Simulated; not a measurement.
# Na4Sc4Se8, a composed functional: a self-consistent calculation at fixed positions

Program: an electronic-structure code (development build), plane waves with its own PAW datasets. The cell is a slab in vacuum. It was generated, and needn't be a real material.

## Input

Lengths are in Å, energies in eV and positions fractional. Keys for the starting density, mixing and convergence are left out.

```yaml
crystal:
  lattice:
    - [3.873471, 0.0, 0.0]
    - [-0.307354, -7.296233, 0.0]
    - [0.0, 0.0, 20.773053]
  atoms:
    - { symbol: Na, position: [0.647736, 0.919362, 0.128829] }
    - { symbol: Na, position: [0.10707, 0.752026, 0.303755] }
    - { symbol: Na, position: [0.681991, 0.633164, 0.448614] }
    - { symbol: Na, position: [0.237329, 0.443446, 0.608293] }
    - { symbol: Sc, position: [0.111586, 0.403576, 0.124938] }
    - { symbol: Sc, position: [0.6066, 0.240988, 0.288072] }
    - { symbol: Sc, position: [0.215582, 0.131926, 0.440248] }
    - { symbol: Sc, position: [0.745169, 0.940989, 0.626246] }
    - { symbol: Se, position: [0.155466, 0.698673, 0.037107] }
    - { symbol: Se, position: [0.630473, 0.558221, 0.201429] }
    - { symbol: Se, position: [0.170787, 0.386814, 0.35753] }
    - { symbol: Se, position: [0.633297, 0.291057, 0.526073] }
    - { symbol: Se, position: [0.649161, 0.244395, 0.03532] }
    - { symbol: Se, position: [0.146076, 0.087528, 0.214079] }
    - { symbol: Se, position: [0.708902, 0.945385, 0.377813] }
    - { symbol: Se, position: [0.187918, 0.804906, 0.533649] }
kpoints:
  mp_grid: { grid: [5, 3, 1], shift: [0.5, 0.5, 0.0] }
magnetization:
  spin_polarized: false
scf:
  occupations: { method: fermi_dirac }
  lower_state_search: "off"
hamiltonian:
  pseudopotentials: { kind: paw }
  xc: { exchange: { rpw86: 0.15, rpbe: 0.85 }, correlation: pbe }
basis:
  ecutwfc: 420
```

## Result

- Free energy: -58380.6510 eV per cell, -3648.7907 eV per atom (its zero depends on the PAW datasets)
- Energy extrapolated to zero smearing: -58380.4957 eV per cell
- Valence electrons: 208
- k-points at the start of the run: 8
- Spin: not polarised

Electrons near each atom are the smooth valence density's integral over a sphere (radii in Å: Na 1.40, Sc 1.40, Se 1.40). The spheres may overlap, only waves up to 11 Å⁻¹ are summed, and the values aren't ionic charges.

| Atom | Electrons |
|---|---|
| Na 1 | 8.25 |
| Na 2 | 8.30 |
| Na 3 | 8.29 |
| Na 4 | 8.27 |
| Sc 5 | 9.31 |
| Sc 6 | 9.50 |
| Sc 7 | 9.49 |
| Sc 8 | 9.18 |
| Se 9 | 14.69 |
| Se 10 | 15.06 |
| Se 11 | 15.23 |
| Se 12 | 15.05 |
| Se 13 | 14.76 |
| Se 14 | 15.12 |
| Se 15 | 15.17 |
| Se 16 | 15.00 |

Long-wave Fourier components of the smooth valence density, as its integral over the cell times exp(-iG·r), in electrons:

| h k l | d, Å | Re | Im |
|---|---|---|---|
| 0 0 1 | 20.773 | -37.9 | -81.7 |
| 0 0 2 | 10.386 | 27.1 | -25.1 |
| 0 1 0 | 7.296 | 0.77 | -11.5 |
| 0 0 3 | 6.924 | 2.01 | -1.63 |
| 0 1 1 | 6.884 | -22.2 | 2.99 |
| 0 1 -1 | 6.884 | -0.41 | -0.89 |
| 0 1 2 | 5.970 | 2.30 | 10.9 |
| 0 1 -2 | 5.970 | -6.74 | -2.93 |
| 0 0 4 | 5.193 | 1.54 | -22.7 |
| 0 1 3 | 5.023 | 3.09 | -3.04 |
| 0 1 -3 | 5.023 | 0.54 | -0.82 |
| 0 1 4 | 4.231 | -6.16 | 4.38 |
| 0 1 -4 | 4.231 | -2.37 | -11.3 |
| 0 0 5 | 4.155 | 23.7 | -0.70 |

This state isn't known to be the ground state.
